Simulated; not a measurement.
# Y2CuO2Cl2, PBE: a self-consistent calculation at fixed positions

Program: an electronic-structure code (development build), plane waves with its own PAW datasets. The cell is a known structure type with other elements put in, then strained and with its atoms displaced. It was generated, and needn't be a real material.

## Input

Lengths are in Å, energies in eV and positions fractional. Keys for the starting density, mixing and convergence are left out.

```yaml
crystal:
  lattice:
    - [-0.041082, 4.001616, -0.062403]
    - [3.935649, -0.041082, 0.056484]
    - [1.836319, 2.102859, -7.541097]
  atoms:
    - { symbol: "Y", position: [0.391384, 0.387106, 0.210618] }
    - { symbol: "Y", position: [0.614906, 0.612053, 0.788446] }
    - { symbol: Cu, position: [0.005193, 0.005809, 0.997678], spin: 2.0 }
    - { symbol: O, position: [0.508806, 0.993637, 0.998349] }
    - { symbol: O, position: [0.984644, 0.5041, 0.992746] }
    - { symbol: Cl, position: [0.174751, 0.172498, 0.635294] }
    - { symbol: Cl, position: [0.80698, 0.82091, 0.368266] }
kpoints:
  mp_grid: { grid: [5, 5, 3], shift: [0.5, 0.5, 0.0] }
magnetization:
  spin_polarized: true
scf:
  occupations: { method: cold, width: 0.0923 }
  lower_state_search: "off"
hamiltonian:
  pseudopotentials: { kind: paw }
  xc: pbe
basis:
  ecutwfc: 420
```

## Result

- Free energy: -17623.9897 eV per cell, -2517.7128 eV per atom (its zero depends on the PAW datasets)
- Valence electrons: 67
- Spin: collinear
- Total spin moment of the cell: about 0.5 μB

Electrons near each atom are the smooth valence density's integral over a sphere (radii in Å: Y 1.40, Cu 1.40, O 0.95, Cl 1.28). The spheres may overlap, only waves up to 11 Å⁻¹ are summed, and the values aren't ionic charges. The spin moments are the program's own, from other spheres that don't overlap.

| Atom | Electrons | Spin moment, μB |
|---|---|---|
| Y 1 | 8.81 | 0.08 |
| Y 2 | 8.83 | 0.07 |
| Cu 3 | 19.15 | 0.09 |
| O 4 | 5.67 | 0.02 |
| O 5 | 5.67 | 0.02 |
| Cl 6 | 6.24 | 0.01 |
| Cl 7 | 6.23 | 0.01 |

Long-wave Fourier components of the smooth valence density, as its integral over the cell times exp(-iG·r), in electrons:

| h k l | d, Å | Re | Im |
|---|---|---|---|
| 0 0 1 | 7.533 | 25.9 | 0.69 |
| 1 0 1 | 3.896 | 8.88 | 1.03 |
| 1 0 0 | 3.836 | 9.51 | 0.68 |
| 0 1 0 | 3.833 | 10.0 | -0.19 |
| 0 1 1 | 3.780 | 8.50 | -0.22 |
| 0 0 2 | 3.767 | 13.6 | 0.98 |
| 1 0 2 | 3.178 | 11.7 | 0.64 |
| 0 1 -1 | 3.141 | 12.5 | -0.52 |
| 1 0 -1 | 3.082 | 12.5 | -0.76 |
| 0 1 2 | 3.055 | 11.8 | -0.09 |
| 1 -1 0 | 2.833 | 21.9 | -0.06 |
| 1 1 1 | 2.777 | 21.4 | -0.98 |
| 1 -1 1 | 2.690 | 4.07 | -0.22 |
| 1 -1 -1 | 2.615 | 3.80 | -0.28 |

This state isn't known to be the ground state.
